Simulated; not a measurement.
# As4KBrO6, PBEsol: a self-consistent calculation at fixed positions

Program: an electronic-structure code (development build), plane waves with its own PAW datasets. The cell is a known structure type with other elements put in, at an estimated volume, with no exact symmetry. It was generated, and needn't be a real material.

## Input

Lengths are in Å, energies in eV and positions fractional. Keys for the starting density, mixing and convergence are left out.

```yaml
crystal:
  lattice:
    - [5.30317227, 0.01353286, 0.05512876]
    - [-2.63986628, 4.51141709, 0.02216261]
    - [0.09334522, 0.09722483, 8.96296535]
  atoms:
    - { symbol: As, position: [0.314395, 0.683623, 0.279492] }
    - { symbol: As, position: [0.656578, 0.331978, 0.293063] }
    - { symbol: As, position: [0.31045, 0.639133, 0.70017] }
    - { symbol: As, position: [0.648552, 0.378948, 0.715219] }
    - { symbol: K, position: [0.967531, 0.961261, 0.976949] }
    - { symbol: Br, position: [0.997865, 0.016814, 0.508309] }
    - { symbol: O, position: [0.513199, 0.482071, 0.184294] }
    - { symbol: O, position: [0.975167, 0.502383, 0.191271] }
    - { symbol: O, position: [0.468776, 0.986405, 0.190252] }
    - { symbol: O, position: [0.511347, 0.506962, 0.804828] }
    - { symbol: O, position: [0.509952, 0.039462, 0.808119] }
    - { symbol: O, position: [0.997066, 0.476628, 0.803503] }
kpoints:
  mp_grid: { grid: [4, 4, 2], shift: [0.0, 0.5, 0.5] }
magnetization:
  spin_polarized: false
scf:
  occupations: { method: fermi_dirac }
  lower_state_search: "off"
hamiltonian:
  pseudopotentials: { kind: paw }
  xc: pbesol
basis:
  ecutwfc: 420
```

## Result

- Free energy: -26865.5037 eV per cell, -2238.7920 eV per atom (its zero depends on the PAW datasets)
- Energy extrapolated to zero smearing: -26865.5037 eV per cell
- Valence electrons: 112
- k-points at the start of the run: 16
- Spin: not polarised

Electrons near each atom are the smooth valence density's integral over a sphere (radii in Å: As 1.40, K 1.40, Br 1.40, O 0.95). The spheres may overlap, only waves up to 11 Å⁻¹ are summed, and the values aren't ionic charges.

| Atom | Electrons |
|---|---|
| As 1 | 15.67 |
| As 2 | 15.74 |
| As 3 | 14.96 |
| As 4 | 16.74 |
| K 5 | 7.79 |
| Br 6 | 6.02 |
| O 7 | 5.81 |
| O 8 | 5.88 |
| O 9 | 5.99 |
| O 10 | 6.25 |
| O 11 | 5.72 |
| O 12 | 5.84 |

Long-wave Fourier components of the smooth valence density, as its integral over the cell times exp(-iG·r), in electrons:

| h k l | d, Å | Re | Im |
|---|---|---|---|
| 0 0 1 | 8.960 | 0.40 | 1.50 |
| 1 0 0 | 4.582 | -22.5 | -0.02 |
| 1 -1 0 | 4.563 | -20.1 | -6.04 |
| 0 1 0 | 4.517 | -26.8 | 0.54 |
| 0 0 2 | 4.480 | -54.1 | -1.06 |
| 1 0 1 | 4.129 | 2.40 | 3.07 |
| 1 -1 1 | 4.078 | 1.45 | 6.04 |
| 0 1 1 | 4.069 | 6.20 | -3.11 |
| 1 -1 -1 | 4.055 | 5.25 | -8.62 |
| 1 0 -1 | 4.033 | 4.07 | 1.36 |
| 0 1 -1 | 3.999 | 3.18 | 5.17 |
| 1 0 2 | 3.251 | 28.6 | 4.01 |
| 0 1 2 | 3.216 | 38.7 | 5.79 |
| 1 -1 2 | 3.208 | 32.5 | 4.15 |

This state isn't known to be the ground state.
